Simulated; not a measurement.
# Ag2Li4Pb2, r2SCAN: a self-consistent calculation at fixed positions

Program: an electronic-structure code (development build), plane waves with its own PAW datasets. The cell is strained, with displaced atoms. It was generated, and needn't be a real material.

## Input

Lengths are in Å, energies in eV and positions fractional. Keys for the starting density, mixing and convergence are left out.

```yaml
crystal:
  lattice:
    - [-3.2508, 0.01522, 3.220975]
    - [3.287686, -0.00362, 3.257861]
    - [-0.01884, 6.493602, 0.0116]
  atoms:
    - { symbol: Ag, position: [0.02054, 0.514409, 0.770544] }
    - { symbol: Ag, position: [0.52424, 0.983192, 0.292588] }
    - { symbol: Li, position: [0.044547, 0.513379, 0.26472] }
    - { symbol: Li, position: [0.500975, 0.012313, 0.73131] }
    - { symbol: Pb, position: [0.00416, 0.972962, 0.984643] }
    - { symbol: Pb, position: [0.487339, 0.498125, 0.484013] }
    - { symbol: Li, position: [0.965744, 0.033733, 0.518995] }
    - { symbol: Li, position: [0.516227, 0.531991, 0.012256] }
kpoints:
  mp_grid: { grid: [4, 4, 3], shift: [0.0, 0.5, 0.0] }
magnetization:
  spin_polarized: false
scf:
  occupations: { method: methfessel_paxton, width: 0.027 }
  lower_state_search: "off"
hamiltonian:
  pseudopotentials: { kind: paw }
  xc: r2scan
basis:
  ecutwfc: 500
```

## Result

- Free energy: -39871.5121 eV per cell, -4983.9390 eV per atom (its zero depends on the PAW datasets)
- Energy extrapolated to zero smearing: -39871.5122 eV per cell
- Valence electrons: 78
- k-points at the start of the run: 24
- Spin: not polarised

Electrons near each atom are the smooth valence density's integral over a sphere (radii in Å: Ag 1.40, Li 1.40, Pb 1.40). The spheres may overlap, only waves up to 11 Å⁻¹ are summed, and the values aren't ionic charges.

| Atom | Electrons |
|---|---|
| Ag 1 | 18.24 |
| Ag 2 | 18.25 |
| Li 3 | 2.82 |
| Li 4 | 2.78 |
| Pb 5 | 12.23 |
| Pb 6 | 12.31 |
| Li 7 | 2.76 |
| Li 8 | 2.67 |

Long-wave Fourier components of the smooth valence density, as the integral over the cell of the density times exp(-iG·r), in electrons:

| h k l | d, Å | Re | Im |
|---|---|---|---|
| 0 0 1 | 6.494 | -2.87 | 0.53 |
| 0 1 0 | 4.628 | -0.17 | 4.74 |
| 1 0 0 | 4.576 | -0.06 | -0.63 |
| 0 1 -1 | 3.772 | 7.99 | 24.3 |
| 0 1 1 | 3.766 | 8.87 | -19.7 |
| 1 0 1 | 3.752 | 23.2 | 25.7 |
| 1 0 -1 | 3.729 | 16.5 | -26.7 |
| 1 -1 0 | 3.269 | -10.3 | 4.16 |
| 0 0 2 | 3.247 | -8.39 | 12.5 |
| 1 1 0 | 3.239 | -10.2 | 5.72 |
| 1 -1 1 | 2.927 | 5.19 | -4.02 |
| 1 -1 -1 | 2.913 | -1.19 | -2.53 |
| 1 1 1 | 2.903 | 0.27 | -0.21 |
| 1 1 -1 | 2.894 | 3.64 | 0.04 |

This state isn't known to be the ground state.
